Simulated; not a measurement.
# Al4Sr, PBEsol: a self-consistent calculation at fixed positions

Program: an electronic-structure code (development build), plane waves with its own PAW datasets. The cell is strained, with displaced atoms. It was generated, and needn't be a real material.

## Input

Lengths are in Å, energies in eV and positions fractional. Keys for the starting density, mixing and convergence are left out.

```yaml
crystal:
  lattice:
    - [-0.018704, 4.42089, 0.056328]
    - [4.534415, -0.018704, -0.042976]
    - [2.311467, 2.130825, -5.541565]
  atoms:
    - { symbol: Al, position: [0.737681, 0.224216, 0.50999] }
    - { symbol: Al, position: [0.24955, 0.741548, 0.504262] }
    - { symbol: Al, position: [0.437757, 0.439848, 0.205019] }
    - { symbol: Al, position: [0.601168, 0.588896, 0.811018] }
    - { symbol: Sr, position: [0.997944, 0.031982, 0.003448] }
kpoints:
  mp_grid: { grid: [4, 4, 3], shift: [0.5, 0.5, 0.0] }
magnetization:
  spin_polarized: false
scf:
  occupations: { method: fermi_dirac }
  lower_state_search: "off"
hamiltonian:
  pseudopotentials: { kind: paw }
  xc: pbesol
basis:
  ecutwfc: 420
```

## Result

- Free energy: -5590.6148 eV per cell, -1118.1230 eV per atom (its zero depends on the PAW datasets)
- Energy extrapolated to zero smearing: -5590.5911 eV per cell
- Valence electrons: 22
- k-points at the start of the run: 24
- Spin: not polarised

Electrons near each atom are the smooth valence density's integral over a sphere (radii in Å: Al 1.40, Sr 1.40). The spheres may overlap, only waves up to 11 Å⁻¹ are summed, and the values aren't ionic charges.

| Atom | Electrons |
|---|---|
| Al 1 | 1.94 |
| Al 2 | 1.94 |
| Al 3 | 2.27 |
| Al 4 | 2.25 |
| Sr 5 | 8.09 |

Long-wave Fourier components of the smooth valence density, as its integral over the cell times exp(-iG·r), in electrons:

| h k l | d, Å | Re | Im |
|---|---|---|---|
| 0 0 1 | 5.546 | 5.13 | -0.06 |
| 0 1 1 | 4.225 | 4.23 | -1.15 |
| 0 1 0 | 4.169 | 3.97 | -1.05 |
| 1 0 0 | 4.142 | 3.92 | 0.37 |
| 1 0 1 | 4.071 | 4.41 | 0.28 |
| 1 -1 0 | 3.178 | 4.82 | 1.09 |
| 1 1 1 | 3.152 | 4.66 | -1.49 |
| 0 1 2 | 2.892 | 4.64 | -1.16 |
| 1 0 -1 | 2.872 | 4.54 | 0.13 |
| 0 1 -1 | 2.839 | 4.27 | -0.80 |
| 1 0 2 | 2.801 | 4.45 | -0.20 |
| 1 -1 -1 | 2.795 | 4.99 | 0.95 |
| 0 0 2 | 2.773 | 4.25 | -0.18 |
| 1 1 0 | 2.746 | 4.98 | -0.75 |

This state isn't known to be the ground state.
